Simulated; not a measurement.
# F8Zn2Sr2, BLYP: a self-consistent calculation at fixed positions

Program: an electronic-structure code (development build), plane waves with its own PAW datasets. The cell is strained, with displaced atoms. It was generated, and needn't be a real material.

## Input

Lengths are in Å, energies in eV and positions fractional. Keys for the starting density, mixing and convergence are left out.

```yaml
crystal:
  lattice:
    - [-0.005851, 5.370123, 0.022509]
    - [5.402655, -0.005851, 0.022514]
    - [2.674316, 2.658055, -5.751506]
  atoms:
    - { symbol: F, position: [0.213761, 0.269713, 0.845534] }
    - { symbol: F, position: [0.04048, 0.191056, 0.362814] }
    - { symbol: F, position: [0.941687, 0.819, 0.834783] }
    - { symbol: F, position: [0.652066, 0.463564, 0.287661] }
    - { symbol: F, position: [0.541285, 0.888144, 0.679159] }
    - { symbol: F, position: [0.675062, 0.032111, 0.207276] }
    - { symbol: F, position: [0.807571, 0.374743, 0.68024] }
    - { symbol: F, position: [0.158813, 0.802103, 0.133716] }
    - { symbol: Zn, position: [0.997196, 0.009881, 0.008507] }
    - { symbol: Zn, position: [0.728113, 0.255057, 0.512975] }
    - { symbol: Sr, position: [0.468212, 0.507198, 0.011614] }
    - { symbol: Sr, position: [0.233029, 0.766026, 0.47152] }
kpoints:
  mp_grid: { grid: [4, 4, 3], shift: [0.0, 0.5, 0.5] }
magnetization:
  spin_polarized: false
scf:
  occupations: { method: cold, width: 0.2113 }
  lower_state_search: "off"
hamiltonian:
  pseudopotentials: { kind: paw }
  xc: blyp
basis:
  ecutwfc: 420
```

## Result

- Free energy: -20267.0737 eV per cell, -1688.9228 eV per atom (its zero depends on the PAW datasets)
- Energy extrapolated to zero smearing: -20267.0737 eV per cell
- Valence electrons: 100
- k-points at the start of the run: 24
- Spin: not polarised

Electrons near each atom are the smooth valence density's integral over a sphere (radii in Å: F 0.96, Zn 1.40, Sr 1.40). The spheres may overlap, only waves up to 11 Å⁻¹ are summed, and the values aren't ionic charges.

| Atom | Electrons |
|---|---|
| F 1 | 6.94 |
| F 2 | 6.82 |
| F 3 | 6.73 |
| F 4 | 6.80 |
| F 5 | 6.75 |
| F 6 | 6.77 |
| F 7 | 6.81 |
| F 8 | 6.91 |
| Zn 9 | 14.65 |
| Zn 10 | 13.52 |
| Sr 11 | 8.04 |
| Sr 12 | 8.01 |

Long-wave Fourier components of the smooth valence density, as the integral over the cell of the density times exp(-iG·r), in electrons:

| h k l | d, Å | Re | Im |
|---|---|---|---|
| 0 0 1 | 5.774 | 1.93 | -1.17 |
| 0 1 0 | 4.909 | 10.3 | -7.05 |
| 1 0 0 | 4.885 | 9.29 | 9.68 |
| 0 1 1 | 4.878 | 6.37 | 9.01 |
| 1 0 1 | 4.854 | 7.43 | -10.6 |
| 1 -1 0 | 3.813 | -0.59 | -0.96 |
| 1 1 1 | 3.804 | 1.03 | -3.21 |
| 1 1 0 | 3.194 | 28.0 | -3.78 |
| 1 -1 -1 | 3.182 | 30.3 | -2.25 |
| 1 -1 1 | 3.182 | 28.5 | -0.04 |
| 1 1 2 | 3.160 | 28.2 | -3.19 |
| 0 1 -1 | 3.147 | 6.99 | 11.3 |
| 1 0 -1 | 3.141 | 8.09 | -12.9 |
| 0 1 2 | 3.123 | 10.3 | -6.02 |

This state isn't known to be the ground state.
